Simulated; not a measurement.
# PrO6C4H3, r2SCAN +U: a self-consistent calculation at fixed positions

Program: an electronic-structure code (development build), plane waves with its own PAW datasets. The cell is a crystal's, with a point defect. It was generated, and needn't be a real material.

## Input

Lengths are in Å, energies in eV and positions fractional. Keys for the starting density, mixing and convergence are left out.

```yaml
crystal:
  lattice:
    - [5.621746, 3.285579, 1.521987]
    - [-5.516902, 3.207427, 1.288521]
    - [-0.015259, -6.457117, 1.324278]
  atoms:
    - { symbol: Pr, position: [0.508782, 0.493565, 0.513651] }
    - { symbol: O, position: [0.394448, 0.394393, 0.796805] }
    - { symbol: O, position: [0.780019, 0.384296, 0.384486] }
    - { symbol: O, position: [0.383173, 0.786312, 0.389006] }
    - { symbol: O, position: [0.097871, 0.082554, 0.832887] }
    - { symbol: O, position: [0.823181, 0.098149, 0.08695] }
    - { symbol: O, position: [0.075016, 0.83858, 0.091342] }
    - { symbol: C, position: [0.111064, 0.099729, 0.647801] }
    - { symbol: C, position: [0.63928, 0.107338, 0.108472] }
    - { symbol: C, position: [0.107496, 0.621257, 0.075351] }
    - { symbol: H, position: [0.87312, 0.862452, 0.345449] }
    - { symbol: H, position: [0.357778, 0.886968, 0.882174] }
    - { symbol: H, position: [0.845038, 0.349529, 0.866662] }
    - { symbol: C, position: [0.545849, 0.797836, 0.161108] }
kpoints:
  mp_grid: { grid: [5, 5, 5], shift: [0.5, 0.0, 0.5] }
magnetization:
  spin_polarized: false
scf:
  occupations: { method: fermi_dirac }
hamiltonian:
  pseudopotentials: { kind: paw }
  xc: r2scan
  hubbard:
    projectors: all-electron-ortho-atomic
    sites: [{ species: Pr, l: f, u_eff: 6.03 }]
basis:
  ecutwfc: 500
```

## Result

- Free energy: -11406.2556 eV per cell, -814.7325 eV per atom (its zero depends on the PAW datasets)
- Energy extrapolated to zero smearing: -11406.2401 eV per cell
- Valence electrons: 68
- k-points at the start of the run: 63
- Spin: not polarised

Electrons near each atom are the smooth valence density's integral over a sphere (radii in Å: Pr 1.40, O 0.95, C 1.06, H 0.66). The spheres may overlap, only waves up to 11 Å⁻¹ are summed, and the values aren't ionic charges.

| Atom | Electrons |
|---|---|
| Pr 1 | 10.11 |
| O 2 | 5.81 |
| O 3 | 5.95 |
| O 4 | 5.78 |
| O 5 | 5.89 |
| O 6 | 5.88 |
| O 7 | 5.75 |
| C 8 | 4.93 |
| C 9 | 5.33 |
| C 10 | 4.50 |
| H 11 | 0.82 |
| H 12 | 0.88 |
| H 13 | 0.86 |
| C 14 | 3.12 |

Eigenvalues of the Hubbard occupation matrices (for one spin):

- Pr 1 4f: 0.00 0.01 0.01 0.01 0.01 0.01 1.00

Long-wave Fourier components of the smooth valence density, as its integral over the cell times exp(-iG·r), in electrons:

| h k l | d, Å | Re | Im |
|---|---|---|---|
| 1 0 -1 | 5.625 | 4.32 | -2.02 |
| 1 -1 0 | 5.565 | 7.07 | 1.42 |
| 0 1 -1 | 5.560 | 5.67 | 3.17 |
| 1 0 0 | 3.865 | -2.78 | -1.76 |
| 0 0 1 | 3.779 | 2.42 | -4.66 |
| 0 1 0 | 3.756 | 1.10 | -1.18 |
| 2 -1 -1 | 3.237 | -6.32 | -3.20 |
| 1 1 -2 | 3.234 | -5.60 | 2.35 |
| 1 -2 1 | 3.200 | -6.47 | -2.01 |
| 1 -1 1 | 3.176 | -1.12 | 18.2 |
| 1 1 -1 | 3.171 | -3.12 | 13.8 |
| 1 -1 -1 | 3.079 | -5.49 | -14.2 |
| 2 0 -2 | 2.813 | 14.8 | 3.26 |
| 2 0 -1 | 2.806 | -2.28 | -10.3 |

This state isn't known to be the ground state.
